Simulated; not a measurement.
# LuKS2Be2Li2Sb2, a composed functional: a self-consistent calculation at fixed positions

Program: an electronic-structure code (development build), plane waves with its own PAW datasets. The cell is a stack of two films. It was generated, and needn't be a real material.

## Input

Lengths are in Å, energies in eV and positions fractional. Keys for the starting density, mixing and convergence are left out.

```yaml
crystal:
  lattice:
    - [4.223609, -0.081285, 0.133413]
    - [-2.041406, -3.42828, -0.155953]
    - [0.489575, 0.378165, 15.175303]
  atoms:
    - { symbol: Lu, position: [0.603936, 0.364754, 0.430101] }
    - { symbol: K, position: [0.948192, 0.013226, 0.177196] }
    - { symbol: S, position: [0.607865, 0.349514, 0.06227] }
    - { symbol: S, position: [0.295706, 0.696684, 0.330876] }
    - { symbol: Be, position: [0.975146, 0.992699, 0.837651] }
    - { symbol: Be, position: [0.750492, 0.359133, 0.61358] }
    - { symbol: Li, position: [0.317676, 0.663191, 0.899569] }
    - { symbol: Li, position: [0.339456, 0.651077, 0.677145] }
    - { symbol: Sb, position: [0.024011, 0.008704, 0.5429] }
    - { symbol: Sb, position: [0.674389, 0.310682, 0.788246] }
kpoints:
  mp_grid: { grid: [5, 5, 2], shift: [0.5, 0.5, 0.5] }
magnetization:
  spin_polarized: false
scf:
  occupations: { method: fermi_dirac, width: 0.0678 }
  lower_state_search: "off"
hamiltonian:
  pseudopotentials: { kind: paw }
  xc: { exchange: r2scan, correlation: pbesol }
basis:
  ecutwfc: 500
```

## Result

- Free energy: -31739.0028 eV per cell, -3173.9003 eV per atom (its zero depends on the PAW datasets)
- Energy extrapolated to zero smearing: -31738.9565 eV per cell
- Valence electrons: 86
- k-points at the start of the run: 25
- Spin: not polarised

Electrons near each atom are the smooth valence density's integral over a sphere (radii in Å: Lu 1.40, K 1.40, S 1.32, Be 1.31, Li 1.40, Sb 1.40). The spheres may overlap, only waves up to 11 Å⁻¹ are summed, and the values aren't ionic charges.

| Atom | Electrons |
|---|---|
| Lu 1 | 22.86 |
| K 2 | 7.89 |
| S 3 | 5.09 |
| S 4 | 5.34 |
| Be 5 | 1.74 |
| Be 6 | 1.82 |
| Li 7 | 2.53 |
| Li 8 | 2.67 |
| Sb 9 | 13.45 |
| Sb 10 | 13.32 |

Long-wave Fourier components of the smooth valence density, as its integral over the cell times exp(-iG·r), in electrons:

| h k l | d, Å | Re | Im |
|---|---|---|---|
| 0 0 1 | 15.137 | -25.7 | -0.37 |
| 0 0 2 | 7.568 | 9.34 | 11.6 |
| 0 0 3 | 5.045 | -21.1 | -20.8 |
| 0 0 4 | 3.784 | 0.87 | 1.88 |
| 1 0 0 | 3.669 | -8.77 | 17.3 |
| 1 0 1 | 3.590 | 1.18 | -2.80 |
| 1 0 -1 | 3.543 | 5.33 | -4.17 |
| 1 -1 0 | 3.535 | 5.40 | -23.3 |
| 1 -1 1 | 3.506 | -8.69 | 6.16 |
| 0 1 0 | 3.463 | -5.17 | -21.0 |
| 0 1 -1 | 3.415 | -0.22 | 8.27 |
| 1 -1 -1 | 3.382 | -8.29 | 21.2 |
| 1 0 2 | 3.340 | -8.24 | -20.1 |
| 0 1 1 | 3.338 | 4.53 | 7.25 |

This state isn't known to be the ground state.
